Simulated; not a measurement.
# ZnCa2N2, PBE: a self-consistent calculation at fixed positions

Program: an electronic-structure code (development build), plane waves with its own PAW datasets. The cell is strained, with displaced atoms. It was generated, and needn't be a real material.

## Input

Lengths are in Å, energies in eV and positions fractional. Keys for the starting density, mixing and convergence are left out.

```yaml
crystal:
  lattice:
    - [-0.00232, 3.553462, -0.006362]
    - [3.564837, -0.00232, -0.009543]
    - [1.798114, 1.786807, -6.320732]
  atoms:
    - { symbol: Zn, position: [0.061564, 0.067065, 0.982948] }
    - { symbol: Ca, position: [0.359594, 0.335521, 0.315052] }
    - { symbol: Ca, position: [0.660753, 0.686352, 0.654135] }
    - { symbol: "N", position: [0.099848, 0.166359, 0.690957] }
    - { symbol: "N", position: [0.853908, 0.868836, 0.283349] }
kpoints:
  mp_grid: { grid: [5, 5, 3], shift: [0.0, 0.5, 0.0] }
magnetization:
  spin_polarized: false
scf:
  occupations: { method: fermi_dirac }
  lower_state_search: "off"
hamiltonian:
  pseudopotentials: { kind: paw }
  xc: pbe
basis:
  ecutwfc: 420
```

## Result

- Free energy: -7723.9390 eV per cell, -1544.7878 eV per atom (its zero depends on the PAW datasets)
- Energy extrapolated to zero smearing: -7723.9375 eV per cell
- Valence electrons: 42
- k-points at the start of the run: 38
- Spin: not polarised

Electrons near each atom are the smooth valence density's integral over a sphere (radii in Å: Zn 1.40, Ca 1.40, N 1.02). The spheres may overlap, only waves up to 11 Å⁻¹ are summed, and the values aren't ionic charges.

| Atom | Electrons |
|---|---|
| Zn 1 | 11.73 |
| Ca 2 | 8.63 |
| Ca 3 | 8.65 |
| N 4 | 4.78 |
| N 5 | 4.78 |

Long-wave Fourier components of the smooth valence density, as the integral over the cell of the density times exp(-iG·r), in electrons:

| h k l | d, Å | Re | Im |
|---|---|---|---|
| 0 0 1 | 6.313 | -0.16 | 0.14 |
| 0 1 1 | 3.436 | 6.23 | -3.13 |
| 0 1 0 | 3.426 | 7.18 | -3.80 |
| 1 0 1 | 3.424 | 6.83 | -1.84 |
| 1 0 0 | 3.417 | 6.57 | -2.10 |
| 0 0 2 | 3.156 | -4.04 | -0.39 |
| 0 1 2 | 2.727 | 12.1 | -0.64 |
| 1 0 2 | 2.720 | 12.2 | -1.91 |
| 0 1 -1 | 2.713 | 11.2 | -4.57 |
| 1 0 -1 | 2.710 | 11.6 | -5.75 |
| 1 -1 0 | 2.518 | 22.5 | 1.77 |
| 1 1 1 | 2.515 | 21.0 | -4.55 |
| 1 1 2 | 2.341 | -0.88 | -4.72 |
| 1 -1 -1 | 2.340 | 3.39 | -0.37 |

This state isn't known to be the ground state.
